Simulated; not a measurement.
# Nd2Fe2Si4Pt4Sn4Sr4, PBE: a self-consistent calculation at fixed positions

Program: an electronic-structure code (development build), plane waves with its own PAW datasets. The cell is a stack of two films. It was generated, and needn't be a real material.

## Input

Lengths are in Å, energies in eV and positions fractional. Keys for the starting density, mixing and convergence are left out.

```yaml
crystal:
  lattice:
    - [4.468066, 0.033969, 0.063109]
    - [1.099799, 8.323706, -0.005309]
    - [0.179643, -0.03031, 12.880243]
  atoms:
    - { symbol: Nd, position: [0.80971, 0.413196, 0.082772], spin: 3.0 }
    - { symbol: Nd, position: [0.564575, 0.817255, 0.209546], spin: 3.0 }
    - { symbol: Fe, position: [0.450813, 0.077441, 0.059254], spin: -4.0 }
    - { symbol: Fe, position: [0.908173, 0.146361, 0.211423], spin: -4.0 }
    - { symbol: Si, position: [0.125548, 0.66894, 0.101231] }
    - { symbol: Si, position: [0.169836, 0.522671, 0.243521] }
    - { symbol: Si, position: [0.984083, 0.952514, 0.062693] }
    - { symbol: Si, position: [0.345779, 0.225372, 0.231256] }
    - { symbol: Pt, position: [0.22068, 0.341491, 0.605668] }
    - { symbol: Pt, position: [0.657576, 0.857982, 0.51226] }
    - { symbol: Pt, position: [0.185045, 0.066056, 0.889136] }
    - { symbol: Pt, position: [0.746717, 0.535033, 0.853817] }
    - { symbol: Sn, position: [0.240388, 0.028698, 0.520517] }
    - { symbol: Sn, position: [0.666579, 0.536224, 0.61789] }
    - { symbol: Sn, position: [0.248963, 0.413535, 0.841208] }
    - { symbol: Sn, position: [0.762034, 0.89215, 0.929775] }
    - { symbol: Sr, position: [0.196134, 0.658375, 0.41472] }
    - { symbol: Sr, position: [0.712465, 0.089727, 0.72269] }
    - { symbol: Sr, position: [0.233443, 0.791729, 0.729353] }
    - { symbol: Sr, position: [0.703292, 0.274097, 0.401691] }
kpoints:
  mp_grid: { grid: [4, 2, 2], shift: [0.0, 0.5, 0.0] }
magnetization:
  spin_polarized: true
scf:
  occupations: { method: gaussian, width: 0.0348 }
hamiltonian:
  pseudopotentials: { kind: paw }
  xc: pbe
basis:
  ecutwfc: 420
```

## Result

- Free energy: -114532.2772 eV per cell, -5726.6139 eV per atom (its zero depends on the PAW datasets)
- Energy extrapolated to zero smearing: -114532.2735 eV per cell
- Valence electrons: 244
- k-points at the start of the run: 8
- Spin: collinear

Electrons near each atom are the smooth valence density's integral over a sphere (radii in Å: Nd 1.40, Fe 1.40, Si 1.40, Pt 1.40, Sn 1.40, Sr 1.40). The spheres may overlap, only waves up to 11 Å⁻¹ are summed, and the values aren't ionic charges. The spin moments are the program's own, from other spheres that don't overlap.

| Atom | Electrons | Spin moment, μB |
|---|---|---|
| Nd 1 | 11.60 | 3.23 |
| Nd 2 | 11.61 | 3.30 |
| Fe 3 | 15.70 | -2.18 |
| Fe 4 | 15.77 | -1.70 |
| Si 5 | 3.58 | -0.02 |
| Si 6 | 3.60 | -0.01 |
| Si 7 | 4.03 | 0.02 |
| Si 8 | 3.56 | 0.04 |
| Pt 9 | 16.88 | -0.01 |
| Pt 10 | 17.22 | 0.00 |
| Pt 11 | 17.08 | -0.07 |
| Pt 12 | 17.11 | -0.01 |
| Sn 13 | 12.69 | 0.00 |
| Sn 14 | 12.25 | 0.00 |
| Sn 15 | 12.45 | 0.00 |
| Sn 16 | 12.73 | 0.00 |
| Sr 17 | 8.24 | 0.01 |
| Sr 18 | 8.12 | -0.01 |
| Sr 19 | 8.13 | 0.00 |
| Sr 20 | 8.12 | -0.01 |

Long-wave Fourier components of the smooth valence density, as its integral over the cell times exp(-iG·r), in electrons:

| h k l | d, Å | Re | Im |
|---|---|---|---|
| 0 0 1 | 12.876 | 10.6 | 22.0 |
| 0 1 0 | 8.315 | 19.0 | -12.9 |
| 0 1 -1 | 7.001 | 12.9 | 8.04 |
| 0 1 1 | 6.969 | 7.35 | -27.6 |
| 0 0 2 | 6.438 | 15.6 | -10.1 |
| 0 1 -2 | 5.103 | 31.6 | 9.10 |
| 0 1 2 | 5.078 | 8.77 | 4.53 |
| 1 0 0 | 4.424 | -7.26 | 8.23 |
| 0 0 3 | 4.292 | -41.8 | 28.6 |
| 1 0 1 | 4.221 | 21.9 | 9.29 |
| 0 2 0 | 4.157 | 30.3 | 3.53 |
| 1 1 0 | 4.151 | -26.1 | -24.1 |
| 1 0 -1 | 4.148 | -5.60 | 11.1 |
| 1 1 1 | 3.979 | -2.37 | -19.5 |

This state isn't known to be the ground state. An open f shell has many self-consistent states, and a run often ends in a higher one.
